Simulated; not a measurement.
# VIr, a composed functional: a self-consistent calculation at fixed positions

Program: an electronic-structure code (development build), plane waves with its own PAW datasets. The cell is a known structure type with other elements put in, at an estimated volume. It was generated, and needn't be a real material.

## Input

Lengths are in Å, energies in eV and positions fractional. Keys for the starting density, mixing and convergence are left out.

```yaml
crystal:
  lattice:
    - [3.13906188, 0.0, 0.0]
    - [0.0, 3.13906188, 0.0]
    - [0.0, 0.0, 3.13906188]
  atoms:
    - { symbol: V, position: [0.5, 0.5, 0.5] }
    - { symbol: Ir, position: [0.0, 0.0, 0.0] }
kpoints:
  mp_grid: { grid: [6, 6, 6], shift: [0.5, 0.5, 0.5] }
magnetization:
  spin_polarized: false
scf:
  occupations: { method: fermi_dirac }
  lower_state_search: "off"
hamiltonian:
  pseudopotentials: { kind: paw }
  xc: { exchange: r2scan, correlation: pbesol }
basis:
  ecutwfc: 500
```

## Result

- Free energy: -14882.7187 eV per cell, -7441.3593 eV per atom (its zero depends on the PAW datasets)
- Energy extrapolated to zero smearing: -14882.6303 eV per cell
- Valence electrons: 30
- k-points at the start of the run: 10
- Spin: not polarised

Electrons near each atom are the smooth valence density's integral over a sphere (radii in Å: V 1.40, Ir 1.40). The spheres may overlap, only waves up to 11 Å⁻¹ are summed, and the values aren't ionic charges.

| Atom | Electrons |
|---|---|
| V 1 | 12.17 |
| Ir 2 | 15.96 |

Long-wave Fourier components of the smooth valence density, as the integral over the cell of the density times exp(-iG·r), in electrons:

| h k l | d, Å | Re | Im |
|---|---|---|---|
| 0 0 1 | 3.139 | 1.84 | 0.00 |
| 0 1 0 | 3.139 | 1.84 | 0.00 |
| 1 0 0 | 3.139 | 1.84 | 0.00 |
| 0 1 1 | 2.220 | 13.1 | 0.00 |
| 0 1 -1 | 2.220 | 13.1 | 0.00 |
| 1 0 1 | 2.220 | 13.1 | 0.00 |
| 1 0 -1 | 2.220 | 13.1 | 0.00 |
| 1 1 0 | 2.220 | 13.1 | 0.00 |
| 1 -1 0 | 2.220 | 13.1 | 0.00 |
| 1 1 1 | 1.812 | -0.40 | 0.00 |
| 1 1 -1 | 1.812 | -0.40 | 0.00 |
| 1 -1 1 | 1.812 | -0.40 | 0.00 |
| 1 -1 -1 | 1.812 | -0.40 | 0.00 |
| 0 0 2 | 1.569 | 7.25 | 0.00 |

This state isn't known to be the ground state.
